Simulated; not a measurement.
# Sm2In4Rh2, PBE: a self-consistent calculation at fixed positions

Program: an electronic-structure code (development build), plane waves with its own PAW datasets. The cell is strained, with displaced atoms. It was generated, and needn't be a real material.

## Input

Lengths are in Å, energies in eV and positions fractional. Keys for the starting density, mixing and convergence are left out.

```yaml
crystal:
  lattice:
    - [4.473043, 0.039566, 0.046068]
    - [2.190946, -5.004238, 0.085665]
    - [-0.082894, 0.097833, -8.047348]
  atoms:
    - { symbol: Sm, position: [0.091645, 0.860933, 0.753161] }
    - { symbol: Sm, position: [0.968365, 0.138475, 0.266232] }
    - { symbol: In, position: [0.372873, 0.286325, 0.958123] }
    - { symbol: In, position: [0.668633, 0.698475, 0.439747] }
    - { symbol: In, position: [0.668105, 0.702962, 0.064807] }
    - { symbol: In, position: [0.360871, 0.27346, 0.556006] }
    - { symbol: Rh, position: [0.788834, 0.434732, 0.741587] }
    - { symbol: Rh, position: [0.206418, 0.55673, 0.25118] }
kpoints:
  mp_grid: { grid: [5, 4, 3], shift: [0.0, 0.5, 0.5] }
magnetization:
  spin_polarized: false
scf:
  occupations: { method: fermi_dirac }
  lower_state_search: "off"
hamiltonian:
  pseudopotentials: { kind: paw }
  xc: pbe
basis:
  ecutwfc: 420
```

## Result

- Free energy: -51681.8285 eV per cell, -6460.2286 eV per atom (its zero depends on the PAW datasets)
- Energy extrapolated to zero smearing: -51680.9991 eV per cell
- Valence electrons: 118
- k-points at the start of the run: 30
- Spin: not polarised

Electrons near each atom are the smooth valence density's integral over a sphere (radii in Å: Sm 1.40, In 1.40, Rh 1.40). The spheres may overlap, only waves up to 11 Å⁻¹ are summed, and the values aren't ionic charges.

| Atom | Electrons |
|---|---|
| Sm 1 | 13.70 |
| Sm 2 | 13.75 |
| In 3 | 11.53 |
| In 4 | 11.60 |
| In 5 | 11.56 |
| In 6 | 11.57 |
| Rh 7 | 16.24 |
| Rh 8 | 16.34 |

Long-wave Fourier components of the smooth valence density, as its integral over the cell times exp(-iG·r), in electrons:

| h k l | d, Å | Re | Im |
|---|---|---|---|
| 0 0 1 | 8.044 | -1.96 | -1.86 |
| 0 1 0 | 5.022 | -21.0 | -1.32 |
| 0 1 -1 | 4.309 | -5.88 | -0.30 |
| 0 1 1 | 4.213 | 5.13 | 2.65 |
| 1 0 0 | 4.113 | 4.96 | -1.31 |
| 1 1 0 | 4.058 | -1.78 | -2.34 |
| 0 0 2 | 4.022 | -19.4 | -0.25 |
| 1 0 -1 | 3.676 | 4.88 | 1.32 |
| 1 1 -1 | 3.666 | -6.04 | -1.73 |
| 1 0 1 | 3.649 | -8.18 | -2.75 |
| 1 1 1 | 3.581 | 6.14 | 6.58 |
| 0 1 -2 | 3.178 | 3.61 | -3.77 |
| 0 1 2 | 3.102 | 3.13 | 0.56 |
| 1 1 -2 | 2.899 | -31.2 | 1.44 |

This state isn't known to be the ground state.
